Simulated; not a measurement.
# Ho2O2Cl2Ag, PBE: a self-consistent calculation at fixed positions

Program: an electronic-structure code (development build), plane waves with its own PAW datasets. The cell is a crystal's, with a point defect. It was generated, and needn't be a real material.

## Input

Lengths are in Å, energies in eV and positions fractional. Keys for the starting density, mixing and convergence are left out.

```yaml
crystal:
  lattice:
    - [4.104086, 0.046331, -0.017237]
    - [0.046331, 4.203304, -0.055073]
    - [-0.029232, -0.093397, 7.064509]
  atoms:
    - { symbol: Ho, position: [0.991482, 0.490197, 0.177527] }
    - { symbol: Ho, position: [0.510891, 0.048476, 0.83318] }
    - { symbol: O, position: [0.007312, 0.008052, 0.000638] }
    - { symbol: O, position: [0.464631, 0.499839, 0.046474] }
    - { symbol: Cl, position: [0.026022, 0.458343, 0.628889] }
    - { symbol: Cl, position: [0.506558, 0.990455, 0.397832] }
    - { symbol: Ag, position: [0.9573, 0.971205, 0.485466] }
kpoints:
  mp_grid: { grid: [5, 4, 3], shift: [0.0, 0.0, 0.0] }
magnetization:
  spin_polarized: false
scf:
  occupations: { method: fermi_dirac }
  lower_state_search: "off"
hamiltonian:
  pseudopotentials: { kind: paw }
  xc: pbe
basis:
  ecutwfc: 420
```

## Result

- Free energy: -33524.1622 eV per cell, -4789.1660 eV per atom (its zero depends on the PAW datasets)
- Energy extrapolated to zero smearing: -33523.4465 eV per cell
- Valence electrons: 87
- k-points at the start of the run: 31
- Spin: not polarised

Electrons near each atom are the smooth valence density's integral over a sphere (radii in Å: Ho 1.40, O 0.95, Cl 1.28, Ag 1.40). The spheres may overlap, only waves up to 11 Å⁻¹ are summed, and the values aren't ionic charges.

| Atom | Electrons |
|---|---|
| Ho 1 | 19.02 |
| Ho 2 | 18.91 |
| O 3 | 5.61 |
| O 4 | 5.64 |
| Cl 5 | 6.42 |
| Cl 6 | 6.83 |
| Ag 7 | 18.96 |

Long-wave Fourier components of the smooth valence density, as its integral over the cell times exp(-iG·r), in electrons:

| h k l | d, Å | Re | Im |
|---|---|---|---|
| 0 0 1 | 7.062 | 2.74 | -3.15 |
| 0 1 0 | 4.201 | 14.3 | -4.43 |
| 1 0 0 | 4.103 | 14.6 | 3.95 |
| 0 1 -1 | 3.653 | -18.1 | -25.7 |
| 0 1 1 | 3.570 | -9.23 | 15.7 |
| 1 0 -1 | 3.560 | -14.0 | 16.9 |
| 1 0 1 | 3.536 | -13.0 | -24.4 |
| 0 0 2 | 3.531 | 7.22 | 0.68 |
| 1 1 0 | 2.969 | -12.7 | 9.02 |
| 1 -1 0 | 2.904 | -11.5 | 0.81 |
| 1 1 -1 | 2.761 | -4.71 | -1.18 |
| 0 1 -2 | 2.739 | 13.5 | -26.5 |
| 1 1 1 | 2.713 | -13.6 | -4.16 |
| 1 -1 1 | 2.697 | -8.44 | -4.41 |

This state isn't known to be the ground state.
